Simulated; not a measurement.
# Ru2Ge2Nd, PBE: a self-consistent calculation at fixed positions

Program: an electronic-structure code (development build), plane waves with its own PAW datasets. The cell is strained, with displaced atoms. It was generated, and needn't be a real material.

## Input

Lengths are in Å, energies in eV and positions fractional. Keys for the starting density, mixing and convergence are left out.

```yaml
crystal:
  lattice:
    - [0.117805, 4.334631, -0.063601]
    - [4.243451, 0.117805, -0.049]
    - [2.237604, 2.30017, -5.092917]
  atoms:
    - { symbol: Ru, position: [0.759267, 0.3053, 0.494906] }
    - { symbol: Ru, position: [0.234727, 0.751192, 0.474852] }
    - { symbol: Ge, position: [0.367212, 0.423958, 0.208222] }
    - { symbol: Ge, position: [0.677793, 0.608564, 0.731254] }
    - { symbol: Nd, position: [0.923815, 0.944014, 0.062321] }
kpoints:
  mp_grid: { grid: [5, 5, 4], shift: [0.0, 0.0, 0.5] }
magnetization:
  spin_polarized: true
scf:
  occupations: { method: fermi_dirac }
hamiltonian:
  pseudopotentials: { kind: paw }
  xc: pbe
basis:
  ecutwfc: 420
```

## Result

- Free energy: -27679.4101 eV per cell, -5535.8820 eV per atom (its zero depends on the PAW datasets)
- Energy extrapolated to zero smearing: -27679.3192 eV per cell
- Valence electrons: 74
- k-points at the start of the run: 50
- Spin: collinear
- Total spin moment of the cell: about 3.1 μB

Electrons near each atom are the smooth valence density's integral over a sphere (radii in Å: Ru 1.40, Ge 1.40, Nd 1.40). The spheres may overlap, only waves up to 11 Å⁻¹ are summed, and the values aren't ionic charges. The spin moments are the program's own, from other spheres that don't overlap.

| Atom | Electrons | Spin moment, μB |
|---|---|---|
| Ru 1 | 15.37 | -0.07 |
| Ru 2 | 15.34 | -0.06 |
| Ge 3 | 13.43 | 0.00 |
| Ge 4 | 13.71 | 0.00 |
| Nd 5 | 11.64 | 3.11 |

Long-wave Fourier components of the smooth valence density, as the integral over the cell of the density times exp(-iG·r), in electrons:

| h k l | d, Å | Re | Im |
|---|---|---|---|
| 0 0 1 | 5.034 | -15.1 | -6.16 |
| 1 0 1 | 4.018 | -13.8 | -0.55 |
| 0 1 1 | 3.937 | 0.86 | -1.97 |
| 1 0 0 | 3.936 | -2.69 | 5.79 |
| 0 1 0 | 3.876 | -14.2 | 5.58 |
| 1 1 1 | 3.114 | 6.89 | 3.12 |
| 1 -1 0 | 2.949 | 5.42 | -3.65 |
| 1 1 2 | 2.692 | 24.1 | 1.10 |
| 1 0 2 | 2.689 | 16.5 | 0.93 |
| 0 1 2 | 2.659 | 13.0 | 1.30 |
| 1 0 -1 | 2.616 | 16.4 | -0.41 |
| 1 1 0 | 2.606 | 19.9 | 1.30 |
| 0 1 -1 | 2.604 | 13.9 | 0.65 |
| 1 -1 1 | 2.549 | 28.4 | 4.58 |

This state isn't known to be the ground state. An open f shell has many self-consistent states, and a run often ends in a higher one.
